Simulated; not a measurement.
# Na2Ge2Al2, r2SCAN0: a self-consistent calculation at fixed positions

Program: an electronic-structure code (development build), plane waves with its own PAW datasets. The cell is strained, with displaced atoms. It was generated, and needn't be a real material.

## Input

Lengths are in Å, energies in eV and positions fractional. Keys for the starting density, mixing and convergence are left out.

```yaml
crystal:
  lattice:
    - [4.083151, 0.053888, 0.015419]
    - [0.053888, 4.081585, -0.085337]
    - [0.027502, -0.15221, 8.021459]
  atoms:
    - { symbol: Na, position: [0.259002, 0.273208, 0.617667] }
    - { symbol: Na, position: [0.722101, 0.747269, 0.375392] }
    - { symbol: Ge, position: [0.247135, 0.249879, 0.220272] }
    - { symbol: Ge, position: [0.752862, 0.741616, 0.78188] }
    - { symbol: Al, position: [0.75284, 0.247456, 0.010518] }
    - { symbol: Al, position: [0.292246, 0.745832, 0.990112] }
kpoints:
  mp_grid: { grid: [3, 3, 1], shift: [0, 0, 0] }
magnetization:
  spin_polarized: false
scf:
  occupations: { method: fermi_dirac }
hamiltonian:
  pseudopotentials: { kind: paw }
  xc: r2scan0
basis:
  ecutwfc: 500
```

## Result

The hybrid ran on the mesh above. Its free energy and density were then corrected to a 5×5×3 mesh, by adding the change that an r2SCAN run showed between the two meshes.

- Free energy: -12662.0003 eV per cell, -2110.3334 eV per atom (its zero depends on the PAW datasets)
- Valence electrons: 52
- k-points at the start of the run: 5
- Spin: not polarised

Electrons near each atom are the smooth valence density's integral over a sphere (radii in Å: Na 1.40, Ge 1.40, Al 1.40). The spheres may overlap, only waves up to 11 Å⁻¹ are summed, and the values aren't ionic charges.

| Atom | Electrons |
|---|---|
| Na 1 | 8.23 |
| Na 2 | 8.24 |
| Ge 3 | 12.98 |
| Ge 4 | 12.99 |
| Al 5 | 2.03 |
| Al 6 | 2.02 |

Long-wave Fourier components of the smooth valence density, as the integral over the cell of the density times exp(-iG·r), in electrons:

| h k l | d, Å | Re | Im |
|---|---|---|---|
| 0 0 1 | 8.016 | -2.31 | -0.31 |
| 1 0 0 | 4.082 | -1.62 | -0.06 |
| 0 1 0 | 4.078 | -1.83 | 0.06 |
| 0 0 2 | 4.008 | -18.1 | 0.31 |
| 0 1 -1 | 3.695 | 12.4 | 1.50 |
| 1 0 1 | 3.649 | -10.4 | 1.06 |
| 1 0 -1 | 3.626 | 12.4 | -0.13 |
| 0 1 1 | 3.577 | -10.6 | -0.88 |
| 1 1 0 | 2.924 | -31.2 | -0.56 |
| 0 1 -2 | 2.918 | 20.7 | -1.10 |
| 1 0 2 | 2.872 | -20.5 | -1.26 |
| 1 0 -2 | 2.849 | 19.5 | 0.35 |
| 1 -1 0 | 2.847 | 31.0 | 1.23 |
| 0 1 2 | 2.803 | -19.6 | 0.18 |

This state isn't known to be the ground state.
